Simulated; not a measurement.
# Cl3NbSm, a composed functional: a self-consistent calculation at fixed positions

Program: an electronic-structure code (development build), plane waves with its own PAW datasets. The cell is a known structure type with other elements put in, at an estimated volume. It was generated, and needn't be a real material.

## Input

Lengths are in Å, energies in eV and positions fractional. Keys for the starting density, mixing and convergence are left out.

```yaml
crystal:
  lattice:
    - [4.766879, 0.0, 0.0]
    - [0.0, 4.766879, 0.0]
    - [0.0, 0.0, 4.766879]
  atoms:
    - { symbol: Cl, position: [0.5, 0.5, 0.0] }
    - { symbol: Cl, position: [0.0, 0.5, 0.5] }
    - { symbol: Cl, position: [0.5, 0.0, 0.5] }
    - { symbol: Nb, position: [0.5, 0.5, 0.5], spin: -1.0 }
    - { symbol: Sm, position: [0.0, 0.0, 0.0], spin: 5.0 }
kpoints:
  mp_grid: { grid: [4, 4, 4], shift: [0, 0, 0] }
magnetization:
  spin_polarized: true
scf:
  occupations: { method: methfessel_paxton, width: 0.1542 }
hamiltonian:
  pseudopotentials: { kind: paw }
  xc:
    exchange: pbe
    correlation: pbe
    exx: { coeff: 0.285, omega: 0.306 }
basis:
  ecutwfc: 420
```

## Result

- Free energy: -16046.9452 eV per cell, -3209.3890 eV per atom (its zero depends on the PAW datasets)
- Energy extrapolated to zero smearing: -16046.9455 eV per cell
- Valence electrons: 50
- k-points at the start of the run: 10
- Spin: collinear
- Total spin moment of the cell: about 4.0 μB

Electrons near each atom are the smooth valence density's integral over a sphere (radii in Å: Cl 1.28, Nb 1.40, Sm 1.40). The spheres may overlap, only waves up to 11 Å⁻¹ are summed, and the values aren't ionic charges. The spin moments are the program's own, from other spheres that don't overlap.

| Atom | Electrons | Spin moment, μB |
|---|---|---|
| Cl 1 | 6.45 | -0.06 |
| Cl 2 | 6.45 | -0.06 |
| Cl 3 | 6.45 | -0.06 |
| Nb 4 | 11.86 | -1.23 |
| Sm 5 | 13.72 | 6.03 |

Long-wave Fourier components of the smooth valence density, as its integral over the cell times exp(-iG·r), in electrons:

| h k l | d, Å | Re | Im |
|---|---|---|---|
| 0 0 1 | 4.767 | -3.20 | 0.00 |
| 0 1 0 | 4.767 | -3.20 | 0.00 |
| 1 0 0 | 4.767 | -3.20 | 0.00 |
| 0 1 1 | 3.371 | 13.4 | 0.00 |
| 0 1 -1 | 3.371 | 13.4 | 0.00 |
| 1 0 1 | 3.371 | 13.4 | 0.00 |
| 1 0 -1 | 3.371 | 13.4 | 0.00 |
| 1 1 0 | 3.371 | 13.4 | 0.00 |
| 1 -1 0 | 3.371 | 13.4 | 0.00 |
| 1 1 1 | 2.752 | 11.2 | 0.00 |
| 1 1 -1 | 2.752 | 11.2 | 0.00 |
| 1 -1 1 | 2.752 | 11.2 | 0.00 |
| 1 -1 -1 | 2.752 | 11.2 | 0.00 |
| 0 0 2 | 2.383 | 18.9 | 0.00 |

This state isn't known to be the ground state. An open f shell has many self-consistent states, and a run often ends in a higher one.
